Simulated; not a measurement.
# K8F6, a composed functional: a self-consistent calculation at fixed positions

Program: an electronic-structure code (development build), plane waves with its own PAW datasets. The cell is a known structure type with other elements put in, at an estimated volume. It was generated, and needn't be a real material.

## Input

Lengths are in Å, energies in eV and positions fractional. Keys for the starting density, mixing and convergence are left out.

```yaml
crystal:
  lattice:
    - [4.910129, 0.0, 0.0]
    - [2.455065, -5.444515, 0.0]
    - [0.0, 0.0, -14.381261]
  atoms:
    - { symbol: K, position: [0.4805, 0.039, 0.75] }
    - { symbol: K, position: [0.5195, 0.961, 0.25] }
    - { symbol: K, position: [0.1922, 0.6156, 0.61037] }
    - { symbol: K, position: [0.8078, 0.3844, 0.11037] }
    - { symbol: K, position: [0.8078, 0.3844, 0.38963] }
    - { symbol: K, position: [0.1922, 0.6156, 0.88963] }
    - { symbol: F, position: [0.8847, 0.2306, 0.87657] }
    - { symbol: F, position: [0.1153, 0.7694, 0.37657] }
    - { symbol: F, position: [0.1153, 0.7694, 0.12343] }
    - { symbol: F, position: [0.8847, 0.2306, 0.62343] }
    - { symbol: K, position: [0.5, 0.0, 0.5] }
    - { symbol: K, position: [0.5, 0.0, 0.0] }
    - { symbol: F, position: [0.7844, 0.4312, 0.75] }
    - { symbol: F, position: [0.2156, 0.5688, 0.25] }
kpoints:
  mp_grid: { grid: [4, 4, 2], shift: [0.0, 0.5, 0.5] }
magnetization:
  spin_polarized: false
scf:
  occupations: { method: fermi_dirac }
  lower_state_search: "off"
hamiltonian:
  pseudopotentials: { kind: paw }
  xc:
    exchange: { pbe: { weight: 1.0, kappa: 0.781, mu: 0.1247 } }
    correlation: pbesol
basis:
  ecutwfc: 420
```

## Result

- Free energy: -16936.1435 eV per cell, -1209.7245 eV per atom (its zero depends on the PAW datasets)
- Energy extrapolated to zero smearing: -16936.1015 eV per cell
- Valence electrons: 114
- k-points at the start of the run: 6
- Spin: not polarised

Electrons near each atom are the smooth valence density's integral over a sphere (radii in Å: K 1.40, F 0.96). The spheres may overlap, only waves up to 11 Å⁻¹ are summed, and the values aren't ionic charges.

| Atom | Electrons |
|---|---|
| K 1 | 7.79 |
| K 2 | 7.79 |
| K 3 | 7.80 |
| K 4 | 7.80 |
| K 5 | 7.80 |
| K 6 | 7.80 |
| F 7 | 6.58 |
| F 8 | 6.58 |
| F 9 | 6.58 |
| F 10 | 6.58 |
| K 11 | 7.82 |
| K 12 | 7.82 |
| F 13 | 6.59 |
| F 14 | 6.59 |

Long-wave Fourier components of the smooth valence density, as its integral over the cell times exp(-iG·r), in electrons:

| h k l | d, Å | Re | Im |
|---|---|---|---|
| 0 0 2 | 7.191 | -7.58 | 0.00 |
| 0 1 0 | 5.444 | -2.29 | 0.00 |
| 0 1 1 | 5.092 | 15.7 | 0.00 |
| 0 1 -1 | 5.092 | -15.7 | 0.00 |
| 1 1 0 | 4.476 | 5.55 | 0.00 |
| 1 0 0 | 4.476 | 5.55 | 0.00 |
| 0 1 2 | 4.341 | 8.70 | 0.00 |
| 0 1 -2 | 4.341 | 8.70 | 0.00 |
| 1 1 1 | 4.274 | 7.76 | 0.00 |
| 1 1 -1 | 4.274 | -7.76 | 0.00 |
| 1 0 1 | 4.274 | -7.76 | 0.00 |
| 1 0 -1 | 4.274 | 7.76 | 0.00 |
| 1 0 2 | 3.800 | -0.59 | 0.00 |
| 1 0 -2 | 3.800 | -0.59 | 0.00 |

This state isn't known to be the ground state.
